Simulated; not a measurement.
# Sc2W4, PBE: a self-consistent calculation at fixed positions

Program: an electronic-structure code (development build), plane waves with its own PAW datasets. The cell is a known structure type with other elements put in, then strained and with its atoms displaced. It was generated, and needn't be a real material.

## Input

Lengths are in Å, energies in eV and positions fractional. Keys for the starting density, mixing and convergence are left out.

```yaml
crystal:
  lattice:
    - [0.008189, 3.88482, 3.861409]
    - [3.94052, 0.014345, 3.855253]
    - [3.927815, 3.865958, 0.02705]
  atoms:
    - { symbol: Sc, position: [0.022241, 0.995937, 0.004897] }
    - { symbol: Sc, position: [0.256878, 0.241005, 0.256593] }
    - { symbol: W, position: [0.592707, 0.651763, 0.631222] }
    - { symbol: W, position: [0.101482, 0.617616, 0.653622] }
    - { symbol: W, position: [0.639045, 0.628262, 0.139173] }
    - { symbol: W, position: [0.602456, 0.120883, 0.637017] }
kpoints:
  mp_grid: { grid: [4, 4, 4], shift: [0.5, 0.5, 0.5] }
magnetization:
  spin_polarized: false
scf:
  occupations: { method: fermi_dirac }
  lower_state_search: "off"
hamiltonian:
  pseudopotentials: { kind: paw }
  xc: pbe
basis:
  ecutwfc: 420
```

## Result

- Free energy: -45810.2253 eV per cell, -7635.0376 eV per atom (its zero depends on the PAW datasets)
- Energy extrapolated to zero smearing: -45810.1209 eV per cell
- Valence electrons: 78
- k-points at the start of the run: 32
- Spin: not polarised

Electrons near each atom are the smooth valence density's integral over a sphere (radii in Å: Sc 1.40, W 1.40). The spheres may overlap, only waves up to 11 Å⁻¹ are summed, and the values aren't ionic charges.

| Atom | Electrons |
|---|---|
| Sc 1 | 9.51 |
| Sc 2 | 9.49 |
| W 3 | 12.53 |
| W 4 | 12.53 |
| W 5 | 12.54 |
| W 6 | 12.53 |

Long-wave Fourier components of the smooth valence density, as its integral over the cell times exp(-iG·r), in electrons:

| h k l | d, Å | Re | Im |
|---|---|---|---|
| 1 1 1 | 4.500 | -6.61 | -6.71 |
| 1 0 0 | 4.487 | -7.35 | 4.16 |
| 0 1 0 | 4.478 | -4.46 | 7.63 |
| 0 0 1 | 4.458 | -5.00 | 7.38 |
| 0 1 1 | 3.930 | -1.73 | 0.06 |
| 1 0 1 | 3.868 | 4.07 | -0.66 |
| 1 1 0 | 3.845 | -4.15 | -1.22 |
| 1 -1 0 | 2.758 | 11.2 | -1.03 |
| 1 2 1 | 2.756 | 11.6 | -1.24 |
| 1 1 2 | 2.755 | 11.8 | -0.28 |
| 1 0 -1 | 2.741 | 11.6 | 0.20 |
| 2 1 1 | 2.739 | 11.2 | -4.71 |
| 0 1 -1 | 2.715 | 11.3 | 0.39 |
| 1 2 2 | 2.366 | 10.8 | -14.2 |

This state isn't known to be the ground state.
